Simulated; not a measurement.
# Cd2W2O8, revPBE: a self-consistent calculation at fixed positions

Program: an electronic-structure code (development build), plane waves with its own PAW datasets. The cell is a known structure type with other elements put in, at an estimated volume. It was generated, and needn't be a real material.

## Input

Lengths are in Å, energies in eV and positions fractional. Keys for the starting density, mixing and convergence are left out.

```yaml
crystal:
  lattice:
    - [5.18646299, 0.0, 0.0]
    - [0.0, 6.18542039, 0.0]
    - [-0.10669306, 0.0, 5.36150375]
  atoms:
    - { symbol: Cd, position: [0.5, 0.6856, 0.25] }
    - { symbol: Cd, position: [0.5, 0.3144, 0.75] }
    - { symbol: W, position: [0.0, 0.18, 0.25] }
    - { symbol: W, position: [0.0, 0.82, 0.75] }
    - { symbol: O, position: [0.211, 0.102, 0.943] }
    - { symbol: O, position: [0.789, 0.102, 0.557] }
    - { symbol: O, position: [0.789, 0.898, 0.057] }
    - { symbol: O, position: [0.211, 0.898, 0.443] }
    - { symbol: O, position: [0.25, 0.374, 0.393] }
    - { symbol: O, position: [0.75, 0.374, 0.107] }
    - { symbol: O, position: [0.75, 0.626, 0.607] }
    - { symbol: O, position: [0.25, 0.626, 0.893] }
kpoints:
  mp_grid: { grid: [4, 3, 4], shift: [0.0, 0.0, 0.5] }
magnetization:
  spin_polarized: false
scf:
  occupations: { method: fermi_dirac, width: 0.0449 }
  lower_state_search: "off"
hamiltonian:
  pseudopotentials: { kind: paw }
  xc: revpbe
basis:
  ecutwfc: 420
```

## Result

- Free energy: -41858.8551 eV per cell, -3488.2379 eV per atom (its zero depends on the PAW datasets)
- Energy extrapolated to zero smearing: -41858.8551 eV per cell
- Valence electrons: 116
- k-points at the start of the run: 16
- Spin: not polarised

Electrons near each atom are the smooth valence density's integral over a sphere (radii in Å: Cd 1.40, W 1.40, O 0.95). The spheres may overlap, only waves up to 11 Å⁻¹ are summed, and the values aren't ionic charges.

| Atom | Electrons |
|---|---|
| Cd 1 | 18.56 |
| Cd 2 | 18.56 |
| W 3 | 12.52 |
| W 4 | 12.52 |
| O 5 | 5.63 |
| O 6 | 5.63 |
| O 7 | 5.63 |
| O 8 | 5.63 |
| O 9 | 5.63 |
| O 10 | 5.63 |
| O 11 | 5.63 |
| O 12 | 5.63 |

Long-wave Fourier components of the smooth valence density, as its integral over the cell times exp(-iG·r), in electrons:

| h k l | d, Å | Re | Im |
|---|---|---|---|
| 0 1 0 | 6.185 | -1.99 | 0.00 |
| 1 0 0 | 5.185 | -7.48 | 0.00 |
| 0 1 1 | 4.051 | 7.38 | 0.00 |
| 0 1 -1 | 4.051 | -7.38 | 0.00 |
| 1 1 0 | 3.974 | 23.9 | 0.00 |
| 1 -1 0 | 3.974 | 23.9 | 0.00 |
| 1 1 -1 | 3.216 | 38.7 | 0.00 |
| 1 -1 -1 | 3.216 | -38.7 | 0.00 |
| 1 1 1 | 3.170 | -37.8 | 0.00 |
| 1 -1 1 | 3.170 | 37.8 | 0.00 |
| 0 2 0 | 3.093 | -23.4 | 0.00 |
| 0 0 2 | 2.681 | -21.1 | 0.00 |
| 0 2 1 | 2.679 | -11.8 | 0.00 |
| 0 2 -1 | 2.679 | 11.8 | 0.00 |

This state isn't known to be the ground state.
